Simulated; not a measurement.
# Li2Er2O3, PBE: a self-consistent calculation at fixed positions

Program: an electronic-structure code (development build), plane waves with its own PAW datasets. The cell is a crystal's, with a point defect. It was generated, and needn't be a real material.

## Input

Lengths are in Å, energies in eV and positions fractional. Keys for the starting density, mixing and convergence are left out.

```yaml
crystal:
  lattice:
    - [0.002933, 4.458815, -6.0e-05]
    - [4.477483, 0.002933, -0.003818]
    - [2.244613, 2.230944, -5.181886]
  atoms:
    - { symbol: Li, position: [0.49841, 0.497595, 0.995325] }
    - { symbol: Li, position: [0.244486, 0.764563, 0.499211] }
    - { symbol: Er, position: [0.996643, 0.007729, 0.994089] }
    - { symbol: Er, position: [0.74775, 0.239621, 0.514343] }
    - { symbol: O, position: [0.975693, 0.481644, 0.04492] }
    - { symbol: O, position: [0.5282, 0.024891, 0.93757] }
    - { symbol: O, position: [0.782643, 0.781226, 0.444812] }
kpoints:
  mp_grid: { grid: [5, 5, 4], shift: [0.5, 0.0, 0.0] }
magnetization:
  spin_polarized: false
scf:
  occupations: { method: fermi_dirac }
  lower_state_search: "off"
hamiltonian:
  pseudopotentials: { kind: paw }
  xc: pbe
basis:
  ecutwfc: 420
```

## Result

- Free energy: -26291.9905 eV per cell, -3755.9986 eV per atom (its zero depends on the PAW datasets)
- Energy extrapolated to zero smearing: -26291.4387 eV per cell
- Valence electrons: 68
- k-points at the start of the run: 51
- Spin: not polarised

Electrons near each atom are the smooth valence density's integral over a sphere (radii in Å: Li 1.40, Er 1.40, O 0.95). The spheres may overlap, only waves up to 11 Å⁻¹ are summed, and the values aren't ionic charges.

| Atom | Electrons |
|---|---|
| Li 1 | 2.75 |
| Li 2 | 2.62 |
| Er 3 | 20.21 |
| Er 4 | 20.17 |
| O 5 | 5.64 |
| O 6 | 5.69 |
| O 7 | 5.65 |

Long-wave Fourier components of the smooth valence density, as its integral over the cell times exp(-iG·r), in electrons:

| h k l | d, Å | Re | Im |
|---|---|---|---|
| 0 0 1 | 5.180 | 5.35 | 1.13 |
| 0 1 1 | 4.113 | 15.9 | 11.7 |
| 0 1 0 | 4.107 | 17.3 | -12.2 |
| 1 0 1 | 4.096 | 14.4 | -21.0 |
| 1 0 0 | 4.096 | 15.9 | 22.2 |
| 1 1 1 | 3.162 | -4.67 | 0.04 |
| 1 -1 0 | 3.157 | -4.66 | 1.44 |
| 0 1 2 | 2.737 | 8.03 | -3.54 |
| 0 1 -1 | 2.732 | 7.03 | 3.11 |
| 1 0 2 | 2.730 | 12.6 | 12.5 |
| 1 0 -1 | 2.730 | 11.3 | -11.5 |
| 1 1 2 | 2.700 | 18.6 | -2.46 |
| 1 -1 -1 | 2.697 | 18.7 | 2.94 |
| 1 1 0 | 2.697 | 18.5 | 2.53 |

This state isn't known to be the ground state.
